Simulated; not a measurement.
# Ni2Si2Ca, PBE: a self-consistent calculation at fixed positions

Program: an electronic-structure code (development build), plane waves with its own PAW datasets. The cell matches entry 1521052 of the Crystallography Open Database, at 0.974 times its volume per atom.

## Input

Lengths are in Å, energies in eV and positions fractional. Keys for the starting density, mixing and convergence are left out.

```yaml
crystal:
  lattice:
    - [0.0, 3.951851, 0.0]
    - [3.951851, 0.0, 0.0]
    - [1.975925, 1.975925, -4.793366]
  atoms:
    - { symbol: Ni, position: [0.25, 0.75, 0.5] }
    - { symbol: Ni, position: [0.75, 0.25, 0.5] }
    - { symbol: Si, position: [0.3711, 0.3711, 0.2578] }
    - { symbol: Si, position: [0.6289, 0.6289, 0.7422] }
    - { symbol: Ca, position: [0.0, 0.0, 0.0] }
kpoints:
  mp_grid: { grid: [5, 5, 4], shift: [0.0, 0.0, 0.5] }
magnetization:
  spin_polarized: false
scf:
  occupations: { method: fermi_dirac }
  lower_state_search: "off"
hamiltonian:
  pseudopotentials: { kind: paw }
  xc: pbe
basis:
  ecutwfc: 420
```

## Result

- Free energy: -14771.1692 eV per cell, -2954.2338 eV per atom (its zero depends on the PAW datasets)
- Energy extrapolated to zero smearing: -14771.1194 eV per cell
- Valence electrons: 54
- k-points at the start of the run: 30
- Spin: not polarised

Electrons near each atom are the smooth valence density's integral over a sphere (radii in Å: Ni 1.38, Si 1.40, Ca 1.40). The spheres may overlap, only waves up to 11 Å⁻¹ are summed, and the values aren't ionic charges.

| Atom | Electrons |
|---|---|
| Ni 1 | 18.01 |
| Ni 2 | 18.01 |
| Si 3 | 3.72 |
| Si 4 | 3.72 |
| Ca 5 | 8.61 |

Long-wave Fourier components of the smooth valence density, as its integral over the cell times exp(-iG·r), in electrons:

| h k l | d, Å | Re | Im |
|---|---|---|---|
| 0 0 1 | 4.793 | -24.6 | 0.00 |
| 0 1 0 | 3.654 | 4.20 | 0.00 |
| 0 1 1 | 3.654 | 4.20 | 0.00 |
| 1 0 0 | 3.654 | 4.20 | 0.00 |
| 1 0 1 | 3.654 | 4.20 | 0.00 |
| 1 1 1 | 2.794 | -19.3 | 0.00 |
| 1 -1 0 | 2.794 | -19.3 | 0.00 |
| 0 1 2 | 2.485 | 5.49 | 0.00 |
| 0 1 -1 | 2.485 | 5.49 | 0.00 |
| 1 0 2 | 2.485 | 5.49 | 0.00 |
| 1 0 -1 | 2.485 | 5.49 | 0.00 |
| 1 1 0 | 2.414 | 28.5 | 0.00 |
| 1 1 2 | 2.414 | 28.5 | 0.00 |
| 1 -1 1 | 2.414 | 28.5 | 0.00 |

This state isn't known to be the ground state.
